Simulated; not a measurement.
# Tl2, r2SCAN: a self-consistent calculation at fixed positions

Program: an electronic-structure code (development build), plane waves with its own PAW datasets. The system is an isolated atom, molecule or cluster in a periodic box.

## Input

Lengths are in Å, energies in eV and positions fractional. Keys for the starting density, mixing and convergence are left out.

```yaml
crystal:
  lattice:
    - [10.590147, 0.0, 0.0]
    - [0.0, 10.612768, 0.0]
    - [0.0, 0.0, 9.754047]
  atoms:
    - { symbol: Tl, position: [0.405637403, 0.400407861, 0.449104841], spin: 1.0 }
    - { symbol: Tl, position: [0.594362597, 0.599592139, 0.550895159], spin: 1.0 }
kpoints:
  mp_grid: { grid: [1, 1, 1], shift: [0.0, 0.0, 0.0] }
magnetization:
  spin_polarized: true
scf:
  occupations: { method: fermi_dirac, width: 0.0254 }
hamiltonian:
  pseudopotentials: { kind: paw }
  xc: r2scan
basis:
  ecutwfc: 500
```

## Result

- Free energy: -22914.2542 eV per cell, -11457.1271 eV per atom (its zero depends on the PAW datasets)
- Energy extrapolated to zero smearing: -22914.2542 eV per cell
- Valence electrons: 26
- k-points at the start of the run: 1
- Spin: collinear
- Total spin moment of the cell: about 2.0 μB

Electrons near each atom are the smooth valence density's integral over a sphere (radii in Å: Tl 1.40). The spheres may overlap, only waves up to 11 Å⁻¹ are summed, and the values aren't ionic charges. The spin moments are the program's own, from other spheres that don't overlap.

| Atom | Electrons | Spin moment, μB |
|---|---|---|
| Tl 1 | 11.19 | 0.25 |
| Tl 2 | 11.19 | 0.25 |

Long-wave Fourier components of the smooth valence density, as its integral over the cell times exp(-iG·r), in electrons:

| h k l | d, Å | Re | Im |
|---|---|---|---|
| 0 1 0 | 10.613 | -19.8 | 0.00 |
| 1 0 0 | 10.590 | -20.2 | 0.00 |
| 0 0 1 | 9.754 | -23.0 | 0.00 |
| 1 1 0 | 7.496 | 7.91 | 0.00 |
| 1 -1 0 | 7.496 | 23.1 | 0.00 |
| 0 1 1 | 7.182 | 13.2 | 0.00 |
| 0 1 -1 | 7.182 | 22.0 | 0.00 |
| 1 0 1 | 7.175 | 14.0 | 0.00 |
| 1 0 -1 | 7.175 | 21.8 | 0.00 |
| 1 1 1 | 5.944 | -0.71 | 0.00 |
| 1 1 -1 | 5.944 | -13.4 | 0.00 |
| 1 -1 1 | 5.944 | -21.0 | 0.00 |
| 1 -1 -1 | 5.944 | -20.1 | 0.00 |
| 0 2 0 | 5.306 | 6.50 | 0.00 |

This state isn't known to be the ground state.
